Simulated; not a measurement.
# O6Ba2MoCo, a composed functional: a self-consistent calculation at fixed positions

Program: an electronic-structure code (development build), plane waves with its own PAW datasets. The cell is strained, with displaced atoms. It was generated, and needn't be a real material.

## Input

Lengths are in Å, energies in eV and positions fractional. Keys for the starting density, mixing and convergence are left out.

```yaml
crystal:
  lattice:
    - [0.004394, 3.907155, 3.904466]
    - [3.901324, 0.0217, 3.88716]
    - [3.927297, 3.915822, -0.004273]
  atoms:
    - { symbol: O, position: [0.716835, 0.275325, 0.255661] }
    - { symbol: O, position: [0.240756, 0.737655, 0.291693] }
    - { symbol: O, position: [0.255494, 0.743604, 0.751092] }
    - { symbol: O, position: [0.781245, 0.274133, 0.692036] }
    - { symbol: O, position: [0.296742, 0.2736, 0.709412] }
    - { symbol: O, position: [0.725217, 0.740488, 0.246709] }
    - { symbol: Ba, position: [0.24339, 0.273981, 0.194449] }
    - { symbol: Ba, position: [0.725195, 0.740958, 0.792491] }
    - { symbol: Mo, position: [0.506595, 0.536893, 0.505966] }
    - { symbol: Co, position: [0.999515, 0.009158, 0.021175] }
kpoints:
  mp_grid: { grid: [4, 4, 4], shift: [0.5, 0.0, 0.5] }
magnetization:
  spin_polarized: false
scf:
  occupations: { method: fermi_dirac, width: 0.0233 }
  lower_state_search: "off"
hamiltonian:
  pseudopotentials: { kind: paw }
  xc:
    exchange: { pbe: { weight: 1.0, kappa: 0.957, mu: 0.2201 } }
    correlation: pbesol
basis:
  ecutwfc: 420
```

## Result

- Free energy: -25446.0045 eV per cell, -2544.6004 eV per atom (its zero depends on the PAW datasets)
- Energy extrapolated to zero smearing: -25445.9967 eV per cell
- Valence electrons: 87
- k-points at the start of the run: 32
- Spin: not polarised

Electrons near each atom are the smooth valence density's integral over a sphere (radii in Å: O 0.95, Ba 1.40, Mo 1.40, Co 1.39). The spheres may overlap, only waves up to 11 Å⁻¹ are summed, and the values aren't ionic charges.

| Atom | Electrons |
|---|---|
| O 1 | 5.75 |
| O 2 | 5.78 |
| O 3 | 5.85 |
| O 4 | 5.79 |
| O 5 | 5.79 |
| O 6 | 5.97 |
| Ba 7 | 7.54 |
| Ba 8 | 7.53 |
| Mo 9 | 15.11 |
| Co 10 | 16.79 |

Long-wave Fourier components of the smooth valence density, as its integral over the cell times exp(-iG·r), in electrons:

| h k l | d, Å | Re | Im |
|---|---|---|---|
| 0 0 1 | 4.522 | 3.14 | -1.76 |
| 1 1 1 | 4.516 | -0.11 | 0.04 |
| 1 0 0 | 4.509 | 1.34 | 0.32 |
| 0 1 0 | 4.482 | -0.04 | 1.57 |
| 0 1 1 | 3.912 | 22.7 | -3.18 |
| 1 0 1 | 3.901 | 23.5 | -2.40 |
| 1 1 0 | 3.898 | 23.3 | -3.47 |
| 1 1 2 | 2.773 | 15.1 | -3.97 |
| 1 0 -1 | 2.769 | 15.7 | 1.75 |
| 2 1 1 | 2.762 | 16.2 | -1.31 |
| 1 2 1 | 2.754 | 15.2 | -6.43 |
| 0 1 -1 | 2.752 | 16.6 | 0.97 |
| 1 -1 0 | 2.751 | 16.2 | 1.72 |
| 0 1 2 | 2.365 | -0.57 | -2.34 |

This state isn't known to be the ground state.
